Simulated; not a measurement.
# Cr4F12, a composed functional +U: a self-consistent calculation at fixed positions

Program: an electronic-structure code (development build), plane waves with its own PAW datasets. The cell is a known structure type with other elements put in, at an estimated volume. It was generated, and needn't be a real material.

## Input

Lengths are in Å, energies in eV and positions fractional. Keys for the starting density, mixing and convergence are left out.

```yaml
crystal:
  lattice:
    - [4.846539, 0.0, 0.0]
    - [-2.423269, 1.399075, 4.187054]
    - [4.846538, -8.394452, 0.0]
  atoms:
    - { symbol: Cr, position: [0.0, 0.0, 0.0], spin: 3.0 }
    - { symbol: Cr, position: [0.0, 0.0, 0.5], spin: 3.0 }
    - { symbol: Cr, position: [0.5, 0.5, 0.25], spin: 3.0 }
    - { symbol: Cr, position: [0.5, 0.5, 0.75], spin: 3.0 }
    - { symbol: F, position: [0.1424, 0.2499, 0.17875], spin: 0.0 }
    - { symbol: F, position: [0.1424, 0.2499, 0.67875], spin: 0.0 }
    - { symbol: F, position: [0.3575, 0.2499, 0.375], spin: 0.0 }
    - { symbol: F, position: [0.3575, 0.2499, 0.875], spin: 0.0 }
    - { symbol: F, position: [0.75, 0.2499, 0.0712], spin: 0.0 }
    - { symbol: F, position: [0.75, 0.2499, 0.5712], spin: 0.0 }
    - { symbol: F, position: [0.8576, 0.7501, 0.32125], spin: 0.0 }
    - { symbol: F, position: [0.8576, 0.7501, 0.82125], spin: 0.0 }
    - { symbol: F, position: [0.6425, 0.7501, 0.125], spin: 0.0 }
    - { symbol: F, position: [0.6425, 0.7501, 0.625], spin: 0.0 }
    - { symbol: F, position: [0.25, 0.7501, 0.4288], spin: 0.0 }
    - { symbol: F, position: [0.25, 0.7501, 0.9288], spin: 0.0 }
kpoints:
  mp_grid: { grid: [5, 4, 3], shift: [0.5, 0.5, 0.5] }
magnetization:
  spin_polarized: true
scf:
  occupations: { method: gaussian, width: 0.0115 }
hamiltonian:
  pseudopotentials: { kind: paw }
  xc: { exchange: { pbe: 0.64, rpw86: 0.36 }, correlation: lyp }
  hubbard:
    projectors: all-electron-ortho-atomic
    sites: [{ species: Cr, l: d, u_eff: 2.39 }]
total_charge: 2
basis:
  ecutwfc: 420
```

## Result

- Free energy: -23304.5487 eV per cell, -1456.5343 eV per atom (its zero depends on the PAW datasets)
- Energy extrapolated to zero smearing: -23304.5483 eV per cell
- Valence electrons: 138
- k-points at the start of the run: 30
- Spin: collinear
- Total spin moment of the cell: about 10.0 μB

Electrons near each atom are the smooth valence density's integral over a sphere (radii in Å: Cr 1.40, F 0.96). The spheres may overlap, only waves up to 11 Å⁻¹ are summed, and the values aren't ionic charges. The spin moments are the program's own, from other spheres that don't overlap.

| Atom | Electrons | Spin moment, μB |
|---|---|---|
| Cr 1 | 15.08 | 1.99 |
| Cr 2 | 15.08 | 1.99 |
| Cr 3 | 15.07 | 2.00 |
| Cr 4 | 15.07 | 2.00 |
| F 5 | 6.77 | 0.01 |
| F 6 | 6.77 | 0.01 |
| F 7 | 6.77 | 0.02 |
| F 8 | 6.77 | 0.02 |
| F 9 | 6.77 | 0.01 |
| F 10 | 6.77 | 0.01 |
| F 11 | 6.77 | 0.01 |
| F 12 | 6.77 | 0.01 |
| F 13 | 6.77 | 0.02 |
| F 14 | 6.77 | 0.02 |
| F 15 | 6.77 | 0.01 |
| F 16 | 6.77 | 0.01 |

Long-wave Fourier components of the smooth valence density, as its integral over the cell times exp(-iG·r), in electrons:

| h k l | d, Å | Re | Im |
|---|---|---|---|
| 0 1 0 | 4.187 | 0.04 | 0.00 |
| 1 -1 0 | 3.490 | 52.4 | 0.00 |
| 1 0 2 | 3.490 | 52.4 | 0.00 |
| 0 1 -2 | 3.490 | 52.4 | 0.00 |
| 0 1 2 | 2.514 | 21.4 | 0.00 |
| 1 1 0 | 2.514 | 21.4 | 0.00 |
| 1 -2 2 | 2.514 | 21.4 | 0.00 |
| 1 0 -2 | 2.423 | 5.84 | 0.00 |
| 2 -1 2 | 2.423 | 5.86 | 0.00 |
| 1 -1 4 | 2.423 | 5.85 | 0.00 |
| 1 -1 -2 | 2.097 | -37.3 | 0.00 |
| 1 1 -2 | 2.097 | 37.2 | 0.00 |
| 2 0 2 | 2.097 | -37.3 | 0.00 |
| 1 0 4 | 2.097 | 37.2 | 0.00 |

This state isn't known to be the ground state.
